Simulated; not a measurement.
# NbO8As2Rb, PBE: a self-consistent calculation at fixed positions

Program: an electronic-structure code (development build), plane waves with its own PAW datasets. The cell is a known structure type with other elements put in, then strained and with its atoms displaced. It was generated, and needn't be a real material.

## Input

Lengths are in Å, energies in eV and positions fractional. Keys for the starting density, mixing and convergence are left out.

```yaml
crystal:
  lattice:
    - [4.312335, 2.63683, 0.127673]
    - [4.283178, -2.588418, 0.007334]
    - [0.35274, -0.200324, -9.089382]
  atoms:
    - { symbol: Nb, position: [0.010716, 0.992991, 0.493106] }
    - { symbol: O, position: [0.787515, 0.781906, 0.569721] }
    - { symbol: O, position: [0.215239, 0.220413, 0.429509] }
    - { symbol: O, position: [0.661206, 0.676695, 0.862588] }
    - { symbol: O, position: [0.3097, 0.336681, 0.143223] }
    - { symbol: O, position: [0.28539, 0.788953, 0.640364] }
    - { symbol: O, position: [0.16926, 0.72474, 0.360212] }
    - { symbol: O, position: [0.689914, 0.222541, 0.358375] }
    - { symbol: O, position: [0.787372, 0.332543, 0.64409] }
    - { symbol: As, position: [0.614163, 0.671997, 0.694458] }
    - { symbol: As, position: [0.363337, 0.358083, 0.306257] }
    - { symbol: Rb, position: [0.9832, 0.012067, 0.994683] }
kpoints:
  mp_grid: { grid: [4, 4, 2], shift: [0.5, 0.0, 0.0] }
magnetization:
  spin_polarized: false
scf:
  occupations: { method: fermi_dirac }
  lower_state_search: "off"
hamiltonian:
  pseudopotentials: { kind: paw }
  xc: pbe
basis:
  ecutwfc: 420
```

## Result

- Free energy: -22068.6915 eV per cell, -1839.0576 eV per atom (its zero depends on the PAW datasets)
- Energy extrapolated to zero smearing: -22068.6915 eV per cell
- Valence electrons: 100
- k-points at the start of the run: 16
- Spin: not polarised

Electrons near each atom are the smooth valence density's integral over a sphere (radii in Å: Nb 1.40, O 0.95, As 1.40, Rb 1.40). The spheres may overlap, only waves up to 11 Å⁻¹ are summed, and the values aren't ionic charges.

| Atom | Electrons |
|---|---|
| Nb 1 | 12.77 |
| O 2 | 5.90 |
| O 3 | 5.94 |
| O 4 | 5.90 |
| O 5 | 5.94 |
| O 6 | 6.12 |
| O 7 | 5.98 |
| O 8 | 6.12 |
| O 9 | 5.95 |
| As 10 | 18.46 |
| As 11 | 18.26 |
| Rb 12 | 7.43 |

Long-wave Fourier components of the smooth valence density, as its integral over the cell times exp(-iG·r), in electrons:

| h k l | d, Å | Re | Im |
|---|---|---|---|
| 0 0 1 | 9.087 | -31.3 | -0.21 |
| 0 0 2 | 4.543 | -2.51 | 1.36 |
| 1 0 0 | 4.487 | -3.29 | -1.18 |
| 0 1 0 | 4.437 | -2.43 | 1.83 |
| 1 1 0 | 4.297 | 11.5 | -0.08 |
| 0 1 1 | 4.069 | -32.4 | -0.62 |
| 1 0 -1 | 4.066 | 23.7 | 3.57 |
| 1 0 1 | 3.982 | -29.4 | -0.87 |
| 1 1 1 | 3.920 | 27.5 | -0.44 |
| 0 1 -1 | 3.910 | 26.3 | -1.97 |
| 1 1 -1 | 3.850 | -41.3 | -0.03 |
| 0 1 2 | 3.258 | 32.9 | 1.09 |
| 1 0 -2 | 3.236 | 16.7 | -0.40 |
| 1 1 2 | 3.159 | -5.58 | 1.47 |

This state isn't known to be the ground state.
